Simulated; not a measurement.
# H2Cl2Er2, r2SCANh: a self-consistent calculation at fixed positions

Program: an electronic-structure code (development build), plane waves with its own PAW datasets. The cell matches entry 1530725 of the Crystallography Open Database, at 1.040 times its volume per atom.

## Input

Lengths are in Å, energies in eV and positions fractional. Keys for the starting density, mixing and convergence are left out.

```yaml
crystal:
  lattice:
    - [1.876885, 3.25086, 0.0]
    - [-1.876885, 3.25086, 0.0]
    - [-1.876885, 1.083617, 9.182462]
  atoms:
    - { symbol: H, position: [0.198, 0.604, 0.594] }
    - { symbol: H, position: [0.802, 0.396, 0.406] }
    - { symbol: Cl, position: [0.3893, 0.2214, 0.1679] }
    - { symbol: Cl, position: [0.6107, 0.7786, 0.8321] }
    - { symbol: Er, position: [0.11723, 0.76554, 0.35169], spin: 3.0 }
    - { symbol: Er, position: [0.88277, 0.23446, 0.64831], spin: -3.0 }
kpoints:
  mp_grid: { grid: [3, 3, 1], shift: [0, 0, 0] }
magnetization:
  spin_polarized: true
scf:
  occupations: { method: gaussian, width: 0.2852 }
hamiltonian:
  pseudopotentials: { kind: paw }
  xc: r2scanh
basis:
  ecutwfc: 500
```

## Result

The hybrid ran on the mesh above. Its free energy and density were then corrected to a 6×6×2 mesh, by adding the change that an r2SCAN run showed between the two meshes.

- Free energy: -26404.5023 eV per cell, -4400.7504 eV per atom (its zero depends on the PAW datasets)
- Valence electrons: 60
- k-points at the start of the run: 4
- Spin: collinear
- Total spin moment of the cell: about 0.0 μB

Electrons near each atom are the smooth valence density's integral over a sphere (radii in Å: H 0.66, Cl 1.28, Er 1.40). The spheres may overlap, only waves up to 11 Å⁻¹ are summed, and the values aren't ionic charges. The spin moments are the program's own, from other spheres that don't overlap.

| Atom | Electrons | Spin moment, μB |
|---|---|---|
| H 1 | 0.71 | 0.00 |
| H 2 | 0.71 | 0.00 |
| Cl 3 | 6.28 | 0.00 |
| Cl 4 | 6.28 | 0.00 |
| Er 5 | 19.83 | 2.89 |
| Er 6 | 19.83 | -2.89 |

Long-wave Fourier components of the smooth valence density, as its integral over the cell times exp(-iG·r), in electrons:

| h k l | d, Å | Re | Im |
|---|---|---|---|
| 0 0 1 | 9.182 | -19.9 | 0.00 |
| 0 0 2 | 4.591 | -14.7 | 0.00 |
| 0 1 1 | 3.228 | 16.7 | 0.00 |
| 1 1 0 | 3.228 | 16.7 | 0.00 |
| 1 0 0 | 3.228 | 16.7 | 0.00 |
| 0 1 0 | 3.164 | 3.11 | 0.00 |
| 1 1 1 | 3.164 | 3.11 | 0.00 |
| 1 0 -1 | 3.164 | 3.11 | 0.00 |
| 0 0 3 | 3.061 | 20.4 | 0.00 |
| 0 1 2 | 2.940 | -33.8 | 0.00 |
| 1 1 -1 | 2.940 | -33.8 | 0.00 |
| 1 0 1 | 2.940 | -33.8 | 0.00 |
| 0 1 -1 | 2.800 | -16.2 | 0.00 |
| 1 1 2 | 2.800 | -16.2 | 0.00 |

This state isn't known to be the ground state. A hybrid can settle in a wrong state on a partly filled d or f shell, so these values are doubtful.
